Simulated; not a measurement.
# Tb2Bi4Cl2O8, a composed functional: a self-consistent calculation at fixed positions

Program: an electronic-structure code (development build), plane waves with its own PAW datasets. The cell is a slab in vacuum. It was generated, and needn't be a real material.

## Input

Lengths are in Å, energies in eV and positions fractional. Keys for the starting density, mixing and convergence are left out.

```yaml
crystal:
  lattice:
    - [4.043665, 0.0, 0.0]
    - [0.030899, -9.029783, 0.0]
    - [0.0, 0.0, 23.17004023]
  atoms:
    - { symbol: Tb, position: [0.971306, 0.99666, 0.45870715] }
    - { symbol: Tb, position: [0.95893, 0.008585, 0.63314695] }
    - { symbol: Bi, position: [0.490129, 0.711337, 0.36940966] }
    - { symbol: Bi, position: [0.49227, 0.718136, 0.54800384] }
    - { symbol: Bi, position: [0.519287, 0.285154, 0.37431499] }
    - { symbol: Bi, position: [0.461343, 0.299941, 0.54613694] }
    - { symbol: Cl, position: [0.968295, 0.499013, 0.45724393] }
    - { symbol: Cl, position: [0.954951, 0.516338, 0.6301625] }
    - { symbol: O, position: [0.537464, 0.842906, 0.45705056] }
    - { symbol: O, position: [0.508659, 0.856348, 0.62192705] }
    - { symbol: O, position: [0.028501, 0.842106, 0.36685305] }
    - { symbol: O, position: [0.976868, 0.857953, 0.53821654] }
    - { symbol: O, position: [0.480261, 0.180565, 0.46043465] }
    - { symbol: O, position: [0.508283, 0.165601, 0.62983295] }
    - { symbol: O, position: [0.028065, 0.159785, 0.36831305] }
    - { symbol: O, position: [0.951293, 0.164812, 0.54583882] }
kpoints:
  mp_grid: { grid: [5, 2, 1], shift: [0.5, 0.5, 0.0] }
magnetization:
  spin_polarized: false
scf:
  occupations: { method: gaussian, width: 0.1709 }
  lower_state_search: "off"
hamiltonian:
  pseudopotentials: { kind: paw }
  xc: { exchange: { b88: 0.19, pbe: 0.81 }, correlation: pbe }
efield:
  axis: 3
  dipole_correction: true
  amplitude: -0.094
basis:
  ecutwfc: 420
```

## Result

- Free energy: -76214.6091 eV per cell, -4763.4131 eV per atom (its zero depends on the PAW datasets)
- Energy extrapolated to zero smearing: -76214.2067 eV per cell
- Valence electrons: 160
- k-points at the start of the run: 5
- Spin: not polarised

Electrons near each atom are the smooth valence density's integral over a sphere (radii in Å: Tb 1.40, Bi 1.40, Cl 1.28, O 0.95). The spheres may overlap, only waves up to 11 Å⁻¹ are summed, and the values aren't ionic charges.

| Atom | Electrons |
|---|---|
| Tb 1 | 16.77 |
| Tb 2 | 16.71 |
| Bi 3 | 12.58 |
| Bi 4 | 12.62 |
| Bi 5 | 12.61 |
| Bi 6 | 12.58 |
| Cl 7 | 6.15 |
| Cl 8 | 6.11 |
| O 9 | 5.59 |
| O 10 | 5.59 |
| O 11 | 5.50 |
| O 12 | 5.60 |
| O 13 | 5.60 |
| O 14 | 5.52 |
| O 15 | 5.51 |
| O 16 | 5.57 |

Long-wave Fourier components of the smooth valence density, as its integral over the cell times exp(-iG·r), in electrons:

| h k l | d, Å | Re | Im |
|---|---|---|---|
| 0 0 1 | 23.170 | -131 | -0.53 |
| 0 0 2 | 11.585 | 61.0 | -0.06 |
| 0 1 0 | 9.030 | 34.3 | -1.05 |
| 0 1 1 | 8.413 | -26.8 | 8.71 |
| 0 1 -1 | 8.413 | -29.0 | -6.86 |
| 0 0 3 | 7.723 | 6.53 | 1.69 |
| 0 1 2 | 7.122 | 11.9 | -8.76 |
| 0 1 -2 | 7.122 | 13.7 | 7.71 |
| 0 1 3 | 5.869 | 1.07 | -0.75 |
| 0 1 -3 | 5.869 | 2.32 | 0.57 |
| 0 0 4 | 5.793 | -36.9 | -3.13 |
| 0 1 4 | 4.876 | -5.51 | 14.8 |
| 0 1 -4 | 4.876 | -9.62 | -13.5 |
| 0 0 5 | 4.634 | 24.8 | 3.23 |

This state isn't known to be the ground state.
